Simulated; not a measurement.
# S5In2Mo2, a composed functional: a self-consistent calculation at fixed positions

Program: an electronic-structure code (development build), plane waves with its own PAW datasets. The cell is a known structure type with other elements put in, then strained and with its atoms displaced. It was generated, and needn't be a real material.

## Input

Lengths are in Å, energies in eV and positions fractional. Keys for the starting density, mixing and convergence are left out.

```yaml
crystal:
  lattice:
    - [3.847341, 0.008915, 0.000458]
    - [-1.915949, 3.343807, 0.00094]
    - [-1.919263, 1.117037, 15.478838]
  atoms:
    - { symbol: S, position: [0.581543, 0.35985, 0.813846] }
    - { symbol: S, position: [0.458373, 0.491685, 0.402829] }
    - { symbol: S, position: [0.737271, 0.272773, 0.240742] }
    - { symbol: S, position: [0.011791, 0.014025, 0.020669] }
    - { symbol: S, position: [0.852986, 0.117912, 0.604162] }
    - { symbol: In, position: [0.109027, 0.914561, 0.313215] }
    - { symbol: In, position: [0.930459, 0.096534, 0.766535] }
    - { symbol: Mo, position: [0.683812, 0.292944, 0.063627] }
    - { symbol: Mo, position: [0.553615, 0.524488, 0.567064] }
kpoints:
  mp_grid: { grid: [3, 3, 1], shift: [0, 0, 0] }
magnetization:
  spin_polarized: false
scf:
  occupations: { method: fermi_dirac }
hamiltonian:
  pseudopotentials: { kind: paw }
  xc:
    exchange: pbe
    correlation: pbe
    exx: { coeff: 0.413, omega: 0.191 }
basis:
  ecutwfc: 420
```

## Result

The hybrid ran on the mesh above. Its free energy and density were then corrected to a 5×5×2 mesh, by adding the change that a PBE run showed between the two meshes.

- Free energy: -25641.4874 eV per cell, -2849.0542 eV per atom (its zero depends on the PAW datasets)
- Valence electrons: 84
- k-points at the start of the run: 5
- Spin: not polarised

Electrons near each atom are the smooth valence density's integral over a sphere (radii in Å: S 1.32, In 1.40, Mo 1.40). The spheres may overlap, only waves up to 11 Å⁻¹ are summed, and the values aren't ionic charges.

| Atom | Electrons |
|---|---|
| S 1 | 5.62 |
| S 2 | 5.43 |
| S 3 | 5.47 |
| S 4 | 5.68 |
| S 5 | 5.90 |
| In 6 | 11.52 |
| In 7 | 11.76 |
| Mo 8 | 12.65 |
| Mo 9 | 12.89 |

Long-wave Fourier components of the smooth valence density, as its integral over the cell times exp(-iG·r), in electrons:

| h k l | d, Å | Re | Im |
|---|---|---|---|
| 0 0 1 | 15.479 | -4.50 | 0.12 |
| 0 0 2 | 7.739 | -2.93 | -5.99 |
| 0 0 3 | 5.160 | 9.39 | -4.82 |
| 0 0 4 | 3.870 | 7.35 | -35.7 |
| 0 1 0 | 3.339 | 2.89 | -15.4 |
| 1 0 0 | 3.334 | 1.22 | 15.0 |
| 1 -1 -1 | 3.321 | 1.40 | -12.7 |
| 0 1 1 | 3.314 | 11.6 | -11.3 |
| 1 0 -1 | 3.308 | 12.0 | 6.38 |
| 1 -1 0 | 3.296 | 12.0 | -7.46 |
| 0 1 -1 | 3.216 | 1.35 | -9.11 |
| 1 0 1 | 3.213 | -1.30 | 5.68 |
| 1 -1 -2 | 3.200 | -2.00 | -6.49 |
| 0 1 2 | 3.151 | -20.9 | 7.48 |

This state isn't known to be the ground state.
